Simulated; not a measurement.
# SiLiAl, a composed functional: a self-consistent calculation at fixed positions

Program: an electronic-structure code (development build), plane waves with its own PAW datasets. The cell is a known structure type with other elements put in, at an estimated volume. It was generated, and needn't be a real material.

## Input

Lengths are in Å, energies in eV and positions fractional. Keys for the starting density, mixing and convergence are left out.

```yaml
crystal:
  lattice:
    - [0.0, 2.980786, 2.980786]
    - [2.980786, 0.0, 2.980786]
    - [2.980786, 2.980786, 0.0]
  atoms:
    - { symbol: Si, position: [0.5, 0.5, 0.5] }
    - { symbol: Li, position: [0.75, 0.75, 0.75] }
    - { symbol: Al, position: [0.25, 0.25, 0.25] }
kpoints:
  mp_grid: { grid: [5, 5, 5], shift: [0.0, 0.0, 0.0] }
magnetization:
  spin_polarized: false
scf:
  occupations: { method: fermi_dirac, width: 0.1182 }
  lower_state_search: "off"
hamiltonian:
  pseudopotentials: { kind: paw }
  xc: { exchange: rpw86, correlation: pbe }
basis:
  ecutwfc: 420
```

## Result

- Free energy: -1402.7637 eV per cell, -467.5879 eV per atom (its zero depends on the PAW datasets)
- Energy extrapolated to zero smearing: -1402.7604 eV per cell
- Valence electrons: 10
- k-points at the start of the run: 10
- Spin: not polarised

Electrons near each atom are the smooth valence density's integral over a sphere (radii in Å: Si 1.40, Li 1.40, Al 1.40). The spheres may overlap, only waves up to 11 Å⁻¹ are summed, and the values aren't ionic charges.

| Atom | Electrons |
|---|---|
| Si 1 | 3.46 |
| Li 2 | 2.87 |
| Al 3 | 2.09 |

Long-wave Fourier components of the smooth valence density, as its integral over the cell times exp(-iG·r), in electrons:

| h k l | d, Å | Re | Im |
|---|---|---|---|
| 0 1 0 | 3.442 | -1.62 | 1.16 |
| 1 0 0 | 3.442 | -1.62 | 1.16 |
| 0 0 1 | 3.442 | -1.62 | 1.16 |
| 1 1 1 | 3.442 | -1.62 | -1.16 |
| 0 1 1 | 2.981 | -1.21 | 0.00 |
| 1 0 1 | 2.981 | -1.21 | 0.00 |
| 1 1 0 | 2.981 | -1.21 | 0.00 |
| 0 1 -1 | 2.108 | 1.53 | 0.00 |
| 1 0 -1 | 2.108 | 1.53 | 0.00 |
| 1 1 2 | 2.108 | 1.53 | 0.00 |
| 1 2 1 | 2.108 | 1.53 | 0.00 |
| 1 -1 0 | 2.108 | 1.53 | 0.00 |
| 2 1 1 | 2.108 | 1.53 | 0.00 |
| 0 1 2 | 1.798 | 0.20 | -1.59 |

This state isn't known to be the ground state.
